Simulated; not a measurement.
# Ba2AuBrO2, r2SCAN: a self-consistent calculation at fixed positions

Program: an electronic-structure code (development build), plane waves with its own PAW datasets. The cell is a known structure type with other elements put in, then strained and with its atoms displaced. It was generated, and needn't be a real material.

## Input

Lengths are in Å, energies in eV and positions fractional. Keys for the starting density, mixing and convergence are left out.

```yaml
crystal:
  lattice:
    - [2.143544, 3.772919, 0.00613]
    - [-2.31667, 3.872873, 0.010975]
    - [0.046888, -2.52654, 10.052259]
  atoms:
    - { symbol: Ba, position: [0.263926, 0.224685, 0.765344] }
    - { symbol: Ba, position: [0.721653, 0.765887, 0.232197] }
    - { symbol: Au, position: [0.504111, 0.494996, 0.507804] }
    - { symbol: Br, position: [0.001194, 0.025781, 0.001329] }
    - { symbol: O, position: [0.433048, 0.439518, 0.321279] }
    - { symbol: O, position: [0.554519, 0.579963, 0.683763] }
kpoints:
  mp_grid: { grid: [5, 5, 2], shift: [0.5, 0.5, 0.5] }
magnetization:
  spin_polarized: false
scf:
  occupations: { method: fermi_dirac, width: 0.03 }
  lower_state_search: "off"
hamiltonian:
  pseudopotentials: { kind: paw }
  xc: r2scan
basis:
  ecutwfc: 500
```

## Result

- Free energy: -29029.2027 eV per cell, -4838.2004 eV per atom (its zero depends on the PAW datasets)
- Energy extrapolated to zero smearing: -29029.2027 eV per cell
- Valence electrons: 58
- k-points at the start of the run: 25
- Spin: not polarised

Electrons near each atom are the smooth valence density's integral over a sphere (radii in Å: Ba 1.40, Au 1.40, Br 1.40, O 0.95). The spheres may overlap, only waves up to 11 Å⁻¹ are summed, and the values aren't ionic charges.

| Atom | Electrons |
|---|---|
| Ba 1 | 7.35 |
| Ba 2 | 7.34 |
| Au 3 | 18.61 |
| Br 4 | 6.13 |
| O 5 | 5.72 |
| O 6 | 5.83 |

Long-wave Fourier components of the smooth valence density, as its integral over the cell times exp(-iG·r), in electrons:

| h k l | d, Å | Re | Im |
|---|---|---|---|
| 0 0 1 | 10.058 | -14.8 | 0.91 |
| 0 0 2 | 5.029 | 1.06 | -1.57 |
| 0 1 0 | 3.897 | -18.1 | -0.54 |
| 0 1 -1 | 3.797 | 16.3 | -0.08 |
| 1 1 -1 | 3.788 | -20.6 | -1.42 |
| 1 0 0 | 3.747 | -20.5 | -0.11 |
| 1 1 0 | 3.707 | 15.1 | -1.46 |
| 1 0 -1 | 3.663 | 15.5 | 0.36 |
| 0 1 1 | 3.489 | 25.4 | -0.51 |
| 1 1 -2 | 3.402 | 25.7 | 1.27 |
| 1 0 1 | 3.377 | 24.9 | -0.57 |
| 0 0 3 | 3.353 | -2.53 | 1.30 |
| 0 1 -2 | 3.286 | -9.13 | -2.24 |
| 1 1 1 | 3.234 | -6.26 | -0.28 |

This state isn't known to be the ground state.
